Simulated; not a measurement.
# Co2Cr, LDA: a self-consistent calculation at fixed positions

Program: an electronic-structure code (development build), plane waves with its own PAW datasets. The cell is a known structure type with other elements put in, at an estimated volume, with no exact symmetry. It was generated, and needn't be a real material.

## Input

Lengths are in Å, energies in eV and positions fractional. Keys for the starting density, mixing and convergence are left out.

```yaml
crystal:
  lattice:
    - [2.56431203, -0.07930754, 0.12989662]
    - [-1.36920458, 2.31040343, 0.03157662]
    - [0.10234173, 0.08984232, 6.32261426]
  atoms:
    - { symbol: Co, position: [0.992639936, 0.004826371, 0.008102398], spin: 2.45, spin_axis: [0.0, 0.0, 1.0] }
    - { symbol: Cr, position: [0.345766744, 0.65422525, 0.32647643], spin: 2.45, spin_axis: [0.86603, 0.0, 0.5] }
    - { symbol: Co, position: [0.667488887, 0.359729656, 0.666585327], spin: 2.45, spin_axis: [0.86603, 0.0, -0.5] }
kpoints:
  mp_grid: { grid: [8, 8, 3], shift: [0.0, 0.5, 0.5] }
magnetization:
  noncollinear: true
  spin_orbit: false
scf:
  occupations: { method: gaussian, width: 0.026 }
hamiltonian:
  pseudopotentials: { kind: paw }
  xc: lda
basis:
  ecutwfc: 420
```

## Result

The moments were held by a constraint that the input above leaves out: spin_locking {"lock_directions": true}.

- Free energy: -13447.3445 eV per cell, -4482.4482 eV per atom (its zero depends on the PAW datasets)
- Energy extrapolated to zero smearing: -13447.3434 eV per cell
- Valence electrons: 48
- k-points at the start of the run: 96
- Spin: spinor wavefunctions
- Total spin moment of the cell: about (1.1, 0.0, -0.6) μB

Electrons near each atom are the smooth valence density's integral over a sphere (radii in Å: Co 1.39, Cr 1.40). The spheres may overlap, only waves up to 11 Å⁻¹ are summed, and the values aren't ionic charges. The spin moments are the program's own, under a smooth weight round each atom that overlaps its neighbours', so an atom can show some of a neighbour's spin and they needn't add up to the total.

| Atom | Electrons | Spin moment (x, y, z), μB |
|---|---|---|
| Co 1 | 16.88 | 0.00, 0.00, 0.00 |
| Cr 2 | 13.74 | 0.00, 0.00, 0.00 |
| Co 3 | 16.75 | 1.05, 0.00, -0.61 |

Long-wave Fourier components of the smooth valence density, as its integral over the cell times exp(-iG·r), in electrons:

| h k l | d, Å | Re | Im |
|---|---|---|---|
| 0 0 1 | 6.298 | 2.01 | 1.63 |
| 0 0 2 | 3.149 | 0.86 | -4.58 |
| 1 -1 0 | 2.297 | 4.14 | -2.09 |
| 0 1 0 | 2.265 | -0.37 | -2.31 |
| 1 -1 1 | 2.181 | 27.4 | 1.09 |
| 0 1 1 | 2.174 | 27.3 | -1.64 |
| 1 0 0 | 2.162 | 1.11 | 3.47 |
| 1 -1 -1 | 2.136 | -1.00 | 3.86 |
| 1 0 1 | 2.103 | 1.71 | -2.57 |
| 0 0 3 | 2.099 | 26.6 | -0.61 |
| 0 1 -1 | 2.091 | 3.23 | 3.44 |
| 1 0 -1 | 1.992 | 25.3 | 0.08 |
| 0 1 2 | 1.894 | 3.62 | 1.50 |
| 1 -1 2 | 1.885 | -0.11 | 1.64 |
